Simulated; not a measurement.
# EuN2, PBE: a self-consistent calculation at fixed positions

Program: an electronic-structure code (development build), plane waves with its own PAW datasets. The cell is a known structure type with other elements put in, at an estimated volume. It was generated, and needn't be a real material.

## Input

Lengths are in Å, energies in eV and positions fractional. Keys for the starting density, mixing and convergence are left out.

```yaml
crystal:
  lattice:
    - [0.0, 2.744348, 2.744348]
    - [2.744348, 0.0, 2.744348]
    - [2.744348, 2.744348, 0.0]
  atoms:
    - { symbol: Eu, position: [0.0, 0.0, 0.0] }
    - { symbol: "N", position: [0.25, 0.25, 0.25] }
    - { symbol: "N", position: [0.75, 0.75, 0.75] }
kpoints:
  mp_grid: { grid: [6, 6, 6], shift: [0.0, 0.0, 0.0] }
magnetization:
  spin_polarized: false
scf:
  occupations: { method: fermi_dirac }
  lower_state_search: "off"
hamiltonian:
  pseudopotentials: { kind: paw }
  xc: pbe
basis:
  ecutwfc: 420
```

## Result

- Free energy: -9528.3392 eV per cell, -3176.1131 eV per atom (its zero depends on the PAW datasets)
- Energy extrapolated to zero smearing: -9528.0750 eV per cell
- Valence electrons: 27
- k-points at the start of the run: 16
- Spin: not polarised

Electrons near each atom are the smooth valence density's integral over a sphere (radii in Å: Eu 1.40, N 1.02). The spheres may overlap, only waves up to 11 Å⁻¹ are summed, and the values aren't ionic charges.

| Atom | Electrons |
|---|---|
| Eu 1 | 14.98 |
| N 2 | 4.58 |
| N 3 | 4.58 |

Long-wave Fourier components of the smooth valence density, as its integral over the cell times exp(-iG·r), in electrons:

| h k l | d, Å | Re | Im |
|---|---|---|---|
| 0 0 1 | 3.169 | 10.0 | 0.00 |
| 0 1 0 | 3.169 | 10.0 | 0.00 |
| 1 0 0 | 3.169 | 10.0 | 0.00 |
| 1 1 1 | 3.169 | 10.0 | 0.00 |
| 0 1 1 | 2.744 | 2.54 | 0.00 |
| 1 0 1 | 2.744 | 2.54 | 0.00 |
| 1 1 0 | 2.744 | 2.54 | 0.00 |
| 0 1 -1 | 1.940 | 9.25 | 0.00 |
| 1 0 -1 | 1.940 | 9.25 | 0.00 |
| 1 1 2 | 1.940 | 9.25 | 0.00 |
| 1 2 1 | 1.940 | 9.25 | 0.00 |
| 1 -1 0 | 1.940 | 9.25 | 0.00 |
| 2 1 1 | 1.940 | 9.25 | 0.00 |
| 0 1 2 | 1.655 | 3.95 | 0.00 |

This state isn't known to be the ground state.
